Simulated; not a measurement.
# LiGeIn, r2SCAN: a self-consistent calculation at fixed positions

Program: an electronic-structure code (development build), plane waves with its own PAW datasets. The cell is a known structure type with other elements put in, then strained and with its atoms displaced. It was generated, and needn't be a real material.

## Input

Lengths are in Å, energies in eV and positions fractional. Keys for the starting density, mixing and convergence are left out.

```yaml
crystal:
  lattice:
    - [-0.011517, 3.089997, 3.303959]
    - [3.194183, 0.004059, 3.288383]
    - [3.169342, 3.049581, 0.028899]
  atoms:
    - { symbol: Li, position: [0.518149, 0.518465, 0.447848] }
    - { symbol: Ge, position: [0.970852, 0.023864, 0.004276] }
    - { symbol: In, position: [0.283482, 0.176849, 0.295808] }
kpoints:
  mp_grid: { grid: [5, 5, 5], shift: [0.5, 0.5, 0.0] }
magnetization:
  spin_polarized: false
scf:
  occupations: { method: gaussian, width: 0.155 }
  lower_state_search: "off"
hamiltonian:
  pseudopotentials: { kind: paw }
  xc: r2scan
basis:
  ecutwfc: 500
```

## Result

- Free energy: -10119.9658 eV per cell, -3373.3219 eV per atom (its zero depends on the PAW datasets)
- Energy extrapolated to zero smearing: -10119.9639 eV per cell
- Valence electrons: 30
- k-points at the start of the run: 63
- Spin: not polarised

Electrons near each atom are the smooth valence density's integral over a sphere (radii in Å: Li 1.40, Ge 1.40, In 1.40). The spheres may overlap, only waves up to 11 Å⁻¹ are summed, and the values aren't ionic charges.

| Atom | Electrons |
|---|---|
| Li 1 | 2.68 |
| Ge 2 | 12.92 |
| In 3 | 11.65 |

Long-wave Fourier components of the smooth valence density, as the integral over the cell of the density times exp(-iG·r), in electrons:

| h k l | d, Å | Re | Im |
|---|---|---|---|
| 1 0 0 | 3.693 | 6.81 | -6.48 |
| 1 1 1 | 3.674 | 9.12 | 8.69 |
| 0 1 0 | 3.669 | 12.5 | -9.22 |
| 0 0 1 | 3.630 | 6.34 | -9.38 |
| 1 1 0 | 3.281 | 4.13 | -2.12 |
| 0 1 1 | 3.187 | 3.84 | -2.72 |
| 1 0 1 | 3.067 | 4.67 | 5.61 |
| 1 2 1 | 2.291 | 14.7 | 1.15 |
| 1 0 -1 | 2.281 | 14.9 | 1.41 |
| 2 1 1 | 2.257 | 14.8 | 0.09 |
| 0 1 -1 | 2.225 | 13.2 | 2.10 |
| 1 -1 0 | 2.223 | 13.2 | -0.84 |
| 1 1 2 | 2.197 | 14.3 | -1.24 |
| 2 2 1 | 1.969 | 6.66 | -4.01 |

This state isn't known to be the ground state.
